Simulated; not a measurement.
# Li, PBE: a self-consistent calculation at fixed positions

Program: an electronic-structure code (development build), plane waves with its own PAW datasets. The system is an isolated atom, molecule or cluster in a periodic box.

## Input

Lengths are in Å, energies in eV and positions fractional. Keys for the starting density, mixing and convergence are left out.

```yaml
crystal:
  lattice:
    - [6.602078, 0.0, 0.0]
    - [0.0, 7.48359, 0.0]
    - [0.0, 0.0, 6.775088]
  atoms:
    - { symbol: Li, position: [0.346466, 0.382059, 0.603686] }
kpoints:
  mp_grid: { grid: [1, 1, 1], shift: [0.0, 0.0, 0.0] }
magnetization:
  spin_polarized: false
scf:
  occupations: { method: fermi_dirac }
  lower_state_search: "off"
hamiltonian:
  pseudopotentials: { kind: paw }
  xc: pbe
basis:
  ecutwfc: 420
```

## Result

- Free energy: -203.2987 eV per cell, -203.2987 eV per atom (its zero depends on the PAW datasets)
- Energy extrapolated to zero smearing: -203.2293 eV per cell
- Valence electrons: 3
- k-points at the start of the run: 1
- Spin: not polarised

Electrons near each atom are the smooth valence density's integral over a sphere (radii in Å: Li 1.40). The spheres may overlap, only waves up to 11 Å⁻¹ are summed, and the values aren't ionic charges.

| Atom | Electrons |
|---|---|
| Li 1 | 2.16 |

Long-wave Fourier components of the smooth valence density, as its integral over the cell times exp(-iG·r), in electrons:

| h k l | d, Å | Re | Im |
|---|---|---|---|
| 0 1 0 | 7.484 | -1.81 | -1.65 |
| 0 0 1 | 6.775 | -1.86 | 1.42 |
| 1 0 0 | 6.602 | -1.32 | -1.90 |
| 0 1 1 | 5.023 | 2.11 | 0.19 |
| 0 1 -1 | 5.023 | 0.38 | 2.09 |
| 1 1 0 | 4.951 | -0.28 | 2.09 |
| 1 -1 0 | 4.951 | 2.05 | 0.47 |
| 1 0 1 | 4.728 | 1.96 | 0.64 |
| 1 0 -1 | 4.728 | -0.09 | 2.06 |
| 1 1 1 | 3.997 | -0.96 | -1.69 |
| 1 1 -1 | 3.997 | 1.38 | -1.38 |
| 1 -1 1 | 3.997 | -1.78 | 0.81 |
| 1 -1 -1 | 3.997 | -1.25 | -1.50 |
| 0 2 0 | 3.742 | 0.17 | 1.93 |

This state isn't known to be the ground state.
